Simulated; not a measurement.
# TbBi2O4I, PBE: a self-consistent calculation at fixed positions

Program: an electronic-structure code (development build), plane waves with its own PAW datasets. The cell is a known structure type with other elements put in, then strained and with its atoms displaced. It was generated, and needn't be a real material.

## Input

Lengths are in Å, energies in eV and positions fractional. Keys for the starting density, mixing and convergence are left out.

```yaml
crystal:
  lattice:
    - [3.932364, -0.012887, -0.006949]
    - [-0.012887, 4.036937, -0.018133]
    - [-0.016954, -0.044241, 9.703331]
  atoms:
    - { symbol: Tb, position: [0.038136, 0.024198, 0.997636] }
    - { symbol: Bi, position: [0.547027, 0.49183, 0.745272] }
    - { symbol: Bi, position: [0.508125, 0.532574, 0.269984] }
    - { symbol: O, position: [0.453766, 0.964549, 0.836641] }
    - { symbol: O, position: [0.993013, 0.478672, 0.870141] }
    - { symbol: O, position: [0.528547, 0.015486, 0.14881] }
    - { symbol: O, position: [0.994968, 0.48082, 0.142383] }
    - { symbol: I, position: [0.098099, 0.027502, 0.504704] }
kpoints:
  mp_grid: { grid: [5, 5, 2], shift: [0.5, 0.5, 0.0] }
magnetization:
  spin_polarized: false
scf:
  occupations: { method: fermi_dirac }
  lower_state_search: "off"
hamiltonian:
  pseudopotentials: { kind: paw }
  xc: pbe
basis:
  ecutwfc: 420
```

## Result

- Free energy: -44518.0065 eV per cell, -5564.7508 eV per atom (its zero depends on the PAW datasets)
- Energy extrapolated to zero smearing: -44517.6324 eV per cell
- Valence electrons: 90
- k-points at the start of the run: 26
- Spin: not polarised

Electrons near each atom are the smooth valence density's integral over a sphere (radii in Å: Tb 1.40, Bi 1.40, O 0.95, I 1.40). The spheres may overlap, only waves up to 11 Å⁻¹ are summed, and the values aren't ionic charges.

| Atom | Electrons |
|---|---|
| Tb 1 | 16.86 |
| Bi 2 | 12.75 |
| Bi 3 | 12.61 |
| O 4 | 5.68 |
| O 5 | 5.68 |
| O 6 | 5.61 |
| O 7 | 5.61 |
| I 8 | 15.12 |

Long-wave Fourier components of the smooth valence density, as its integral over the cell times exp(-iG·r), in electrons:

| h k l | d, Å | Re | Im |
|---|---|---|---|
| 0 0 1 | 9.703 | 13.9 | 0.82 |
| 0 0 2 | 4.851 | 1.11 | 1.45 |
| 0 1 0 | 4.037 | 6.32 | -3.44 |
| 1 0 0 | 3.932 | 4.52 | -7.23 |
| 0 1 -1 | 3.739 | 0.85 | -1.46 |
| 0 1 1 | 3.715 | 3.17 | -0.01 |
| 1 0 -1 | 3.649 | 6.04 | 3.19 |
| 1 0 1 | 3.640 | 5.91 | 3.93 |
| 0 0 3 | 3.234 | -11.7 | 0.58 |
| 0 1 -2 | 3.117 | 37.5 | -2.68 |
| 0 1 2 | 3.089 | 33.7 | -7.10 |
| 1 0 -2 | 3.060 | 35.7 | -9.95 |
| 1 0 2 | 3.050 | 38.8 | -12.2 |
| 1 -1 0 | 2.826 | 16.5 | -5.62 |

This state isn't known to be the ground state.
